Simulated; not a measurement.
# BeBa, PBE: a self-consistent calculation at fixed positions

Program: an electronic-structure code (development build), plane waves with its own PAW datasets. The cell is a known structure type with other elements put in, then strained and with its atoms displaced. It was generated, and needn't be a real material.

## Input

Lengths are in Å, energies in eV and positions fractional. Keys for the starting density, mixing and convergence are left out.

```yaml
crystal:
  lattice:
    - [0.066992, 2.888947, 2.777284]
    - [2.828614, 0.047128, 2.797148]
    - [2.860899, 2.941094, 0.014844]
  atoms:
    - { symbol: Be, position: [0.986549, 0.006977, 0.010967] }
    - { symbol: Ba, position: [0.242903, 0.250616, 0.25134] }
kpoints:
  mp_grid: { grid: [6, 6, 6], shift: [0.0, 0.5, 0.0] }
magnetization:
  spin_polarized: false
scf:
  occupations: { method: fermi_dirac }
  lower_state_search: "off"
hamiltonian:
  pseudopotentials: { kind: paw }
  xc: pbe
basis:
  ecutwfc: 420
```

## Result

- Free energy: -6037.3435 eV per cell, -3018.6717 eV per atom (its zero depends on the PAW datasets)
- Energy extrapolated to zero smearing: -6037.3121 eV per cell
- Valence electrons: 12
- k-points at the start of the run: 108
- Spin: not polarised

Electrons near each atom are the smooth valence density's integral over a sphere (radii in Å: Be 1.31, Ba 1.40). The spheres may overlap, only waves up to 11 Å⁻¹ are summed, and the values aren't ionic charges.

| Atom | Electrons |
|---|---|
| Be 1 | 2.16 |
| Ba 2 | 7.72 |

Long-wave Fourier components of the smooth valence density, as its integral over the cell times exp(-iG·r), in electrons:

| h k l | d, Å | Re | Im |
|---|---|---|---|
| 1 1 1 | 3.312 | 0.68 | 3.98 |
| 0 0 1 | 3.288 | 0.76 | -4.00 |
| 0 1 0 | 3.242 | 0.77 | -3.89 |
| 1 0 0 | 3.210 | 0.94 | -3.72 |
| 1 0 1 | 2.890 | -2.66 | -0.10 |
| 0 1 1 | 2.810 | -2.54 | -0.01 |
| 1 1 0 | 2.780 | -2.48 | -0.09 |
| 1 1 2 | 2.051 | 1.10 | 0.04 |
| 0 1 -1 | 2.006 | 0.97 | 0.01 |
| 2 1 1 | 2.001 | 0.98 | 0.08 |
| 1 2 1 | 1.988 | 0.93 | 0.04 |
| 1 -1 0 | 1.980 | 0.92 | 0.04 |
| 1 0 -1 | 1.964 | 0.86 | 0.04 |
| 2 1 2 | 1.750 | -0.04 | -0.27 |

This state isn't known to be the ground state.
